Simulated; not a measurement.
# In4Li2Ru2, PBE: a self-consistent calculation at fixed positions

Program: an electronic-structure code (development build), plane waves with its own PAW datasets. The cell is strained, with displaced atoms. It was generated, and needn't be a real material.

## Input

Lengths are in Å, energies in eV and positions fractional. Keys for the starting density, mixing and convergence are left out.

```yaml
crystal:
  lattice:
    - [-3.178022, 6.382619, 3.180176]
    - [3.191569, 0.005734, 3.182255]
    - [3.194583, 3.19823, 0.002719]
  atoms:
    - { symbol: In, position: [0.116904, 0.396303, 0.276338] }
    - { symbol: In, position: [0.625814, 0.855907, 0.275149] }
    - { symbol: In, position: [0.396613, 0.119784, 0.717196] }
    - { symbol: In, position: [0.848043, 0.670872, 0.749658] }
    - { symbol: Li, position: [0.02112, 0.952797, 0.022143] }
    - { symbol: Li, position: [0.527284, 0.528089, 0.966376] }
    - { symbol: Ru, position: [0.239066, 0.735057, 0.515426] }
    - { symbol: Ru, position: [0.761592, 0.247109, 0.538302] }
kpoints:
  mp_grid: { grid: [3, 5, 5], shift: [0.5, 0.0, 0.0] }
magnetization:
  spin_polarized: false
scf:
  occupations: { method: fermi_dirac }
  lower_state_search: "off"
hamiltonian:
  pseudopotentials: { kind: paw }
  xc: pbe
basis:
  ecutwfc: 420
```

## Result

- Free energy: -34557.8433 eV per cell, -4319.7304 eV per atom (its zero depends on the PAW datasets)
- Energy extrapolated to zero smearing: -34557.7903 eV per cell
- Valence electrons: 90
- k-points at the start of the run: 38
- Spin: not polarised

Electrons near each atom are the smooth valence density's integral over a sphere (radii in Å: In 1.40, Li 1.40, Ru 1.40). The spheres may overlap, only waves up to 11 Å⁻¹ are summed, and the values aren't ionic charges.

| Atom | Electrons |
|---|---|
| In 1 | 11.71 |
| In 2 | 11.69 |
| In 3 | 11.63 |
| In 4 | 11.80 |
| Li 5 | 3.06 |
| Li 6 | 3.16 |
| Ru 7 | 15.16 |
| Ru 8 | 15.40 |

Long-wave Fourier components of the smooth valence density, as its integral over the cell times exp(-iG·r), in electrons:

| h k l | d, Å | Re | Im |
|---|---|---|---|
| 1 0 0 | 7.353 | 0.00 | 3.03 |
| 1 0 1 | 3.852 | -3.69 | -1.21 |
| 0 1 1 | 3.851 | 1.23 | 4.77 |
| 0 1 0 | 3.838 | -0.25 | 4.36 |
| 1 1 1 | 3.687 | -15.7 | 2.18 |
| 0 0 1 | 3.683 | -23.0 | 4.06 |
| 1 -1 0 | 3.678 | -16.9 | 1.29 |
| 2 0 0 | 3.676 | -18.4 | -1.98 |
| 2 0 1 | 3.193 | -7.78 | -4.83 |
| 1 -1 -1 | 3.190 | -5.85 | -2.31 |
| 1 1 0 | 3.180 | -7.53 | 2.27 |
| 2 1 1 | 2.927 | -3.46 | 0.46 |
| 2 -1 0 | 2.924 | -0.34 | 6.61 |
| 1 0 -1 | 2.923 | 2.71 | 3.37 |

This state isn't known to be the ground state.
